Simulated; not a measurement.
# Ga3Mg3Rb3, LDA: a self-consistent calculation at fixed positions

Program: an electronic-structure code (development build), plane waves with its own PAW datasets. The cell is a known structure type with other elements put in, at an estimated volume. It was generated, and needn't be a real material.

## Input

Lengths are in Å, energies in eV and positions fractional. Keys for the starting density, mixing and convergence are left out.

```yaml
crystal:
  lattice:
    - [4.049937, 7.014693, 0.0]
    - [-4.049937, 7.014693, 0.0]
    - [0.0, 0.0, 4.894144]
  atoms:
    - { symbol: Ga, position: [0.0, 0.0, 0.0] }
    - { symbol: Ga, position: [0.3333, 0.3334, 0.5] }
    - { symbol: Ga, position: [0.6667, 0.6666, 0.5] }
    - { symbol: Mg, position: [0.7572, 0.2428, 0.5] }
    - { symbol: Mg, position: [0.2428, 0.0, 0.5] }
    - { symbol: Mg, position: [0.0, 0.7572, 0.5] }
    - { symbol: Rb, position: [0.4224, 0.5776, 0.0] }
    - { symbol: Rb, position: [0.5776, 0.0, 0.0] }
    - { symbol: Rb, position: [0.0, 0.4224, 0.0] }
kpoints:
  mp_grid: { grid: [3, 3, 4], shift: [0.0, 0.0, 0.5] }
magnetization:
  spin_polarized: false
scf:
  occupations: { method: fermi_dirac }
  lower_state_search: "off"
hamiltonian:
  pseudopotentials: { kind: paw }
  xc: lda
basis:
  ecutwfc: 420
```

## Result

- Free energy: -26336.5156 eV per cell, -2926.2795 eV per atom (its zero depends on the PAW datasets)
- Energy extrapolated to zero smearing: -26336.3803 eV per cell
- Valence electrons: 96
- k-points at the start of the run: 8
- Spin: not polarised

Electrons near each atom are the smooth valence density's integral over a sphere (radii in Å: Ga 1.40, Mg 1.40, Rb 1.40). The spheres may overlap, only waves up to 11 Å⁻¹ are summed, and the values aren't ionic charges.

| Atom | Electrons |
|---|---|
| Ga 1 | 11.79 |
| Ga 2 | 11.76 |
| Ga 3 | 11.76 |
| Mg 4 | 8.80 |
| Mg 5 | 8.80 |
| Mg 6 | 8.80 |
| Rb 7 | 7.47 |
| Rb 8 | 7.47 |
| Rb 9 | 7.47 |

Long-wave Fourier components of the smooth valence density, as its integral over the cell times exp(-iG·r), in electrons:

| h k l | d, Å | Re | Im |
|---|---|---|---|
| 0 1 0 | 7.015 | 4.23 | 0.00 |
| 1 1 0 | 7.015 | 4.24 | 0.00 |
| 1 0 0 | 7.015 | 4.24 | 0.00 |
| 0 0 1 | 4.894 | -17.4 | 0.00 |
| 1 2 0 | 4.050 | 17.3 | -5.24 |
| 1 -1 0 | 4.050 | 17.3 | -5.24 |
| 2 1 0 | 4.050 | 17.3 | 5.24 |
| 0 1 1 | 4.014 | 7.96 | 0.00 |
| 0 1 -1 | 4.014 | 7.96 | 0.00 |
| 1 0 1 | 4.014 | 7.95 | 0.00 |
| 1 0 -1 | 4.014 | 7.95 | 0.00 |
| 1 1 1 | 4.014 | 7.95 | 0.00 |
| 1 1 -1 | 4.014 | 7.95 | 0.00 |
| 0 2 0 | 3.507 | 3.17 | 0.00 |

This state isn't known to be the ground state.
